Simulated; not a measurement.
# NaOCNCr, a composed functional +U: a self-consistent calculation at fixed positions

Program: an electronic-structure code (development build), plane waves with its own PAW datasets. The cell is a crystal's, with a point defect. It was generated, and needn't be a real material.

## Input

Lengths are in Å, energies in eV and positions fractional. Keys for the starting density, mixing and convergence are left out.

```yaml
crystal:
  lattice:
    - [1.264725, -3.64369, -0.045211]
    - [-0.012057, 1.997599, -3.299799]
    - [4.663503, 3.668923, 0.082581]
  atoms:
    - { symbol: Na, position: [0.482039, 0.490556, 0.490768] }
    - { symbol: O, position: [0.924917, 0.090939, 0.750026] }
    - { symbol: C, position: [0.99534, 0.993897, 0.982866] }
    - { symbol: "N", position: [0.088357, 0.96151, 0.216114] }
    - { symbol: Cr, position: [0.709825, 0.366641, 0.058176] }
kpoints:
  mp_grid: { grid: [5, 5, 3], shift: [0.0, 0.0, 0.0] }
magnetization:
  spin_polarized: false
scf:
  occupations: { method: fermi_dirac, width: 0.0337 }
  lower_state_search: "off"
hamiltonian:
  pseudopotentials: { kind: paw }
  xc: { exchange: r2scan, correlation: pbesol }
  hubbard:
    projectors: all-electron-ortho-atomic
    sites: [{ species: Cr, l: d, u: 5.36, j: 0.59 }]
basis:
  ecutwfc: 500
```

## Result

- Free energy: -6077.6666 eV per cell, -1215.5333 eV per atom (its zero depends on the PAW datasets)
- Energy extrapolated to zero smearing: -6077.6651 eV per cell
- Valence electrons: 38
- k-points at the start of the run: 38
- Spin: not polarised

Electrons near each atom are the smooth valence density's integral over a sphere (radii in Å: Na 1.40, O 0.95, C 1.06, N 1.02, Cr 1.40). The spheres may overlap, only waves up to 11 Å⁻¹ are summed, and the values aren't ionic charges.

| Atom | Electrons |
|---|---|
| Na 1 | 8.22 |
| O 2 | 5.89 |
| C 3 | 5.14 |
| N 4 | 5.17 |
| Cr 5 | 13.28 |

Eigenvalues of the Hubbard occupation matrices (for one spin):

- Cr 5 3d: 0.03 0.04 0.69 0.93 0.94

Long-wave Fourier components of the smooth valence density, as its integral over the cell times exp(-iG·r), in electrons:

| h k l | d, Å | Re | Im |
|---|---|---|---|
| 0 0 1 | 5.518 | 7.59 | -3.51 |
| 0 1 0 | 3.328 | -3.79 | -9.46 |
| 1 0 0 | 3.304 | 0.39 | 9.33 |
| 1 -1 -1 | 3.250 | 0.45 | -10.5 |
| 1 0 -1 | 3.149 | 7.95 | 6.75 |
| 0 1 1 | 3.108 | 4.17 | -2.55 |
| 1 -1 0 | 3.086 | 8.36 | -6.41 |
| 0 0 2 | 2.759 | 7.79 | -6.26 |
| 0 1 -1 | 2.647 | 2.69 | -8.55 |
| 1 0 1 | 2.599 | 6.11 | 10.7 |
| 1 -1 -2 | 2.582 | 6.20 | -10.0 |
| 1 0 -2 | 2.385 | -15.8 | 4.80 |
| 1 -1 1 | 2.350 | -15.3 | -5.55 |
| 0 1 2 | 2.341 | -17.3 | -1.07 |

This state isn't known to be the ground state.
